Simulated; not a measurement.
# SiF2N2H4, LDA: a self-consistent calculation at fixed positions

Program: an electronic-structure code (development build), plane waves with its own PAW datasets. The cell is a known structure type with other elements put in, then strained and with its atoms displaced. It was generated, and needn't be a real material.

## Input

Lengths are in Å, energies in eV and positions fractional. Keys for the starting density, mixing and convergence are left out.

```yaml
crystal:
  lattice:
    - [-0.009782, 3.14324, 0.003566]
    - [5.281139, -1.587719, -0.001315]
    - [1.346786, -0.009437, -4.65303]
  atoms:
    - { symbol: Si, position: [0.01978, 0.995114, 0.015292] }
    - { symbol: F, position: [0.881989, 0.764542, 0.742367] }
    - { symbol: F, position: [0.106354, 0.232148, 0.244315] }
    - { symbol: "N", position: [0.583257, 0.196748, 0.784941] }
    - { symbol: "N", position: [0.415287, 0.785764, 0.239909] }
    - { symbol: H, position: [0.633646, 0.221012, 0.567475] }
    - { symbol: H, position: [0.384961, 0.778915, 0.446022] }
    - { symbol: H, position: [0.72128, 0.3986, 0.779542] }
    - { symbol: H, position: [0.284798, 0.599232, 0.231487] }
kpoints:
  mp_grid: { grid: [6, 4, 4], shift: [0.5, 0.0, 0.0] }
magnetization:
  spin_polarized: false
scf:
  occupations: { method: fermi_dirac }
  lower_state_search: "off"
hamiltonian:
  pseudopotentials: { kind: paw }
  xc: lda
basis:
  ecutwfc: 420
```

## Result

- Free energy: -3010.9696 eV per cell, -334.5522 eV per atom (its zero depends on the PAW datasets)
- Energy extrapolated to zero smearing: -3010.9696 eV per cell
- Valence electrons: 32
- k-points at the start of the run: 48
- Spin: not polarised

Electrons near each atom are the smooth valence density's integral over a sphere (radii in Å: Si 1.40, F 0.96, N 1.02, H 0.66). The spheres may overlap, only waves up to 11 Å⁻¹ are summed, and the values aren't ionic charges.

| Atom | Electrons |
|---|---|
| Si 1 | 3.86 |
| F 2 | 6.64 |
| F 3 | 6.67 |
| N 4 | 5.24 |
| N 5 | 5.32 |
| H 6 | 0.91 |
| H 7 | 0.98 |
| H 8 | 0.86 |
| H 9 | 0.97 |

Long-wave Fourier components of the smooth valence density, as its integral over the cell times exp(-iG·r), in electrons:

| h k l | d, Å | Re | Im |
|---|---|---|---|
| 0 1 0 | 5.068 | 5.14 | 0.23 |
| 0 0 1 | 4.653 | 2.11 | -0.21 |
| 0 1 1 | 4.031 | -1.56 | -0.98 |
| 0 1 -1 | 3.033 | 4.06 | -1.15 |
| 1 -1 0 | 3.007 | 2.45 | 0.40 |
| 1 0 0 | 2.998 | 2.21 | 0.21 |
| 1 -1 -1 | 2.629 | -11.7 | -0.08 |
| 1 0 1 | 2.617 | -10.4 | -0.32 |
| 0 2 1 | 2.542 | 1.11 | -0.06 |
| 0 2 0 | 2.534 | -14.8 | -0.73 |
| 1 -1 1 | 2.433 | 11.6 | -0.18 |
| 1 0 -1 | 2.433 | 10.2 | 0.13 |
| 0 1 2 | 2.380 | -0.13 | -0.19 |
| 0 0 2 | 2.327 | -14.1 | -0.03 |

This state isn't known to be the ground state.
